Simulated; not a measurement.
# Cs2F6Pb2, PBE: a self-consistent calculation at fixed positions

Program: an electronic-structure code (development build), plane waves with its own PAW datasets. The cell is strained, with displaced atoms. It was generated, and needn't be a real material.

## Input

Lengths are in Å, energies in eV and positions fractional. Keys for the starting density, mixing and convergence are left out.

```yaml
crystal:
  lattice:
    - [9.590135, 0.013607, -0.002514]
    - [0.006804, 4.763602, 0.011649]
    - [-0.001257, 0.011649, 4.747607]
  atoms:
    - { symbol: Cs, position: [0.264438, 0.500442, 0.493589] }
    - { symbol: Cs, position: [0.737998, 0.493792, 0.520651] }
    - { symbol: F, position: [0.256664, 0.965596, 0.005122] }
    - { symbol: F, position: [0.752563, 0.998774, 0.009242] }
    - { symbol: F, position: [0.000468, 0.481619, 0.050627] }
    - { symbol: F, position: [0.505883, 0.481856, 0.992283] }
    - { symbol: F, position: [0.997636, 0.02115, 0.489014] }
    - { symbol: F, position: [0.506637, 0.000781, 0.518431] }
    - { symbol: Pb, position: [0.992145, 0.984036, 0.010887] }
    - { symbol: Pb, position: [0.509197, 0.975915, 0.974254] }
kpoints:
  mp_grid: { grid: [2, 4, 4], shift: [0.0, 0.5, 0.5] }
magnetization:
  spin_polarized: true
scf:
  occupations: { method: fermi_dirac }
hamiltonian:
  pseudopotentials: { kind: paw }
  xc: pbe
basis:
  ecutwfc: 420
```

## Result

- Free energy: -40012.5265 eV per cell, -4001.2526 eV per atom (its zero depends on the PAW datasets)
- Energy extrapolated to zero smearing: -40012.5265 eV per cell
- Valence electrons: 88
- k-points at the start of the run: 16
- Spin: collinear, with every site's spin moment under 0.01 μB

Electrons near each atom are the smooth valence density's integral over a sphere (radii in Å: Cs 1.40, F 0.96, Pb 1.40). The spheres may overlap, only waves up to 11 Å⁻¹ are summed, and the values aren't ionic charges.

| Atom | Electrons |
|---|---|
| Cs 1 | 6.68 |
| Cs 2 | 6.69 |
| F 3 | 6.66 |
| F 4 | 6.70 |
| F 5 | 6.68 |
| F 6 | 6.68 |
| F 7 | 6.68 |
| F 8 | 6.70 |
| Pb 9 | 11.88 |
| Pb 10 | 11.94 |

Long-wave Fourier components of the smooth valence density, as the integral over the cell of the density times exp(-iG·r), in electrons:

| h k l | d, Å | Re | Im |
|---|---|---|---|
| 1 0 0 | 9.590 | -1.43 | 1.97 |
| 2 0 0 | 4.795 | 22.7 | -0.13 |
| 0 1 0 | 4.763 | 22.4 | 1.48 |
| 0 0 1 | 4.748 | 22.3 | -0.57 |
| 1 1 0 | 4.271 | 2.12 | -0.05 |
| 1 -1 0 | 4.261 | -0.75 | 2.66 |
| 1 0 -1 | 4.256 | 1.20 | 6.55 |
| 1 0 1 | 4.254 | -0.37 | -4.77 |
| 2 1 0 | 3.384 | 12.1 | -0.68 |
| 2 -1 0 | 3.375 | 12.3 | 1.79 |
| 2 0 -1 | 3.375 | 11.4 | 0.59 |
| 2 0 1 | 3.373 | 12.2 | -0.06 |
| 0 1 1 | 3.371 | 12.0 | 4.74 |
| 0 1 -1 | 3.354 | 12.6 | 1.30 |

This state isn't known to be the ground state.
